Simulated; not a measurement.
# In2C2I2, revPBE: a self-consistent calculation at fixed positions

Program: an electronic-structure code (development build), plane waves with its own PAW datasets. The cell is a known structure type with other elements put in, then strained and with its atoms displaced. It was generated, and needn't be a real material.

## Input

Lengths are in Å, energies in eV and positions fractional. Keys for the starting density, mixing and convergence are left out.

```yaml
crystal:
  lattice:
    - [-0.013486, 3.806667, -0.026209]
    - [3.58599, -1.915846, 0.019228]
    - [0.522369, 0.068603, -10.054922]
  atoms:
    - { symbol: In, position: [0.1505, 0.271147, 0.881368] }
    - { symbol: In, position: [0.902616, 0.709015, 0.12474] }
    - { symbol: C, position: [0.421204, 0.811181, 0.962845] }
    - { symbol: C, position: [0.547363, 0.144651, 0.029118] }
    - { symbol: I, position: [0.192439, 0.327942, 0.318306] }
    - { symbol: I, position: [0.838708, 0.673566, 0.675098] }
kpoints:
  mp_grid: { grid: [5, 5, 2], shift: [0.5, 0.5, 0.5] }
magnetization:
  spin_polarized: false
scf:
  occupations: { method: fermi_dirac, width: 0.0268 }
  lower_state_search: "off"
hamiltonian:
  pseudopotentials: { kind: paw }
  xc: revpbe
basis:
  ecutwfc: 420
```

## Result

- Free energy: -26745.3325 eV per cell, -4457.5554 eV per atom (its zero depends on the PAW datasets)
- Energy extrapolated to zero smearing: -26745.3291 eV per cell
- Valence electrons: 68
- k-points at the start of the run: 25
- Spin: not polarised

Electrons near each atom are the smooth valence density's integral over a sphere (radii in Å: In 1.40, C 1.06, I 1.40). The spheres may overlap, only waves up to 11 Å⁻¹ are summed, and the values aren't ionic charges.

| Atom | Electrons |
|---|---|
| In 1 | 11.53 |
| In 2 | 11.50 |
| C 3 | 4.02 |
| C 4 | 4.01 |
| I 5 | 15.12 |
| I 6 | 15.10 |

Long-wave Fourier components of the smooth valence density, as its integral over the cell times exp(-iG·r), in electrons:

| h k l | d, Å | Re | Im |
|---|---|---|---|
| 0 0 1 | 10.055 | 11.0 | -0.43 |
| 0 0 2 | 5.027 | -10.3 | -0.47 |
| 0 1 0 | 3.575 | -11.5 | 0.24 |
| 0 1 1 | 3.423 | -2.87 | 0.43 |
| 1 -1 0 | 3.371 | 17.7 | -3.12 |
| 0 0 3 | 3.352 | 14.9 | 2.27 |
| 1 0 0 | 3.349 | 16.5 | -3.35 |
| 0 1 -1 | 3.316 | 12.0 | -1.26 |
| 1 0 1 | 3.212 | -9.72 | -1.80 |
| 1 -1 -1 | 3.207 | -8.85 | -0.65 |
| 1 -1 1 | 3.185 | 2.90 | -0.01 |
| 1 0 -1 | 3.144 | 8.50 | -1.95 |
| 0 1 2 | 2.985 | 34.7 | 1.14 |
| 0 1 -2 | 2.847 | -18.3 | -0.76 |

This state isn't known to be the ground state.
